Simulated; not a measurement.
# YIr2Si2, a composed functional: a self-consistent calculation at fixed positions

Program: an electronic-structure code (development build), plane waves with its own PAW datasets. The cell is strained, with displaced atoms. It was generated, and needn't be a real material.

## Input

Lengths are in Å, energies in eV and positions fractional. Keys for the starting density, mixing and convergence are left out.

```yaml
crystal:
  lattice:
    - [-0.027655, 4.083342, 0.005241]
    - [4.008017, -0.027655, 0.050393]
    - [1.928559, 2.021434, -4.923222]
  atoms:
    - { symbol: "Y", position: [0.947596, 0.942689, 0.999697] }
    - { symbol: Ir, position: [0.799663, 0.259034, 0.462726] }
    - { symbol: Ir, position: [0.278503, 0.793004, 0.458224] }
    - { symbol: Si, position: [0.398797, 0.356223, 0.260215] }
    - { symbol: Si, position: [0.673889, 0.596826, 0.735135] }
kpoints:
  mp_grid: { grid: [3, 3, 2], shift: [0, 0, 0] }
magnetization:
  spin_polarized: false
scf:
  occupations: { method: fermi_dirac, width: 0.087 }
hamiltonian:
  pseudopotentials: { kind: paw }
  xc:
    exchange: hjs_pbesol
    correlation: pbesol
    exx: { coeff: 0.294, omega: 0.26 }
basis:
  ecutwfc: 420
```

## Result

The hybrid ran on the mesh above. Its free energy and density were then corrected to a 5×5×4 mesh, by adding the change that a PBEsol run showed between the two meshes.

- Free energy: -28759.0458 eV per cell, -5751.8092 eV per atom (its zero depends on the PAW datasets)
- Valence electrons: 53
- k-points at the start of the run: 10
- Spin: not polarised

Electrons near each atom are the smooth valence density's integral over a sphere (radii in Å: Y 1.40, Ir 1.40, Si 1.40). The spheres may overlap, only waves up to 11 Å⁻¹ are summed, and the values aren't ionic charges.

| Atom | Electrons |
|---|---|
| Y 1 | 8.93 |
| Ir 2 | 16.51 |
| Ir 3 | 16.55 |
| Si 4 | 4.76 |
| Si 5 | 3.92 |

Long-wave Fourier components of the smooth valence density, as its integral over the cell times exp(-iG·r), in electrons:

| h k l | d, Å | Re | Im |
|---|---|---|---|
| 0 0 1 | 4.950 | -19.2 | -6.85 |
| 1 0 0 | 3.778 | 5.53 | 2.31 |
| 1 0 1 | 3.771 | 1.80 | 2.74 |
| 0 1 0 | 3.747 | 6.12 | 1.54 |
| 0 1 1 | 3.682 | 1.70 | 1.79 |
| 1 -1 0 | 2.880 | -12.2 | 0.63 |
| 1 1 1 | 2.840 | -13.2 | 6.04 |
| 0 1 -1 | 2.579 | 3.08 | 2.48 |
| 1 0 -1 | 2.570 | 4.27 | 1.56 |
| 1 0 2 | 2.563 | 6.47 | 1.61 |
| 0 1 2 | 2.517 | 5.94 | 2.07 |
| 1 -1 1 | 2.507 | 19.8 | 2.54 |
| 1 1 0 | 2.485 | 17.7 | -3.82 |
| 0 0 2 | 2.475 | 16.8 | 7.52 |

This state isn't known to be the ground state.
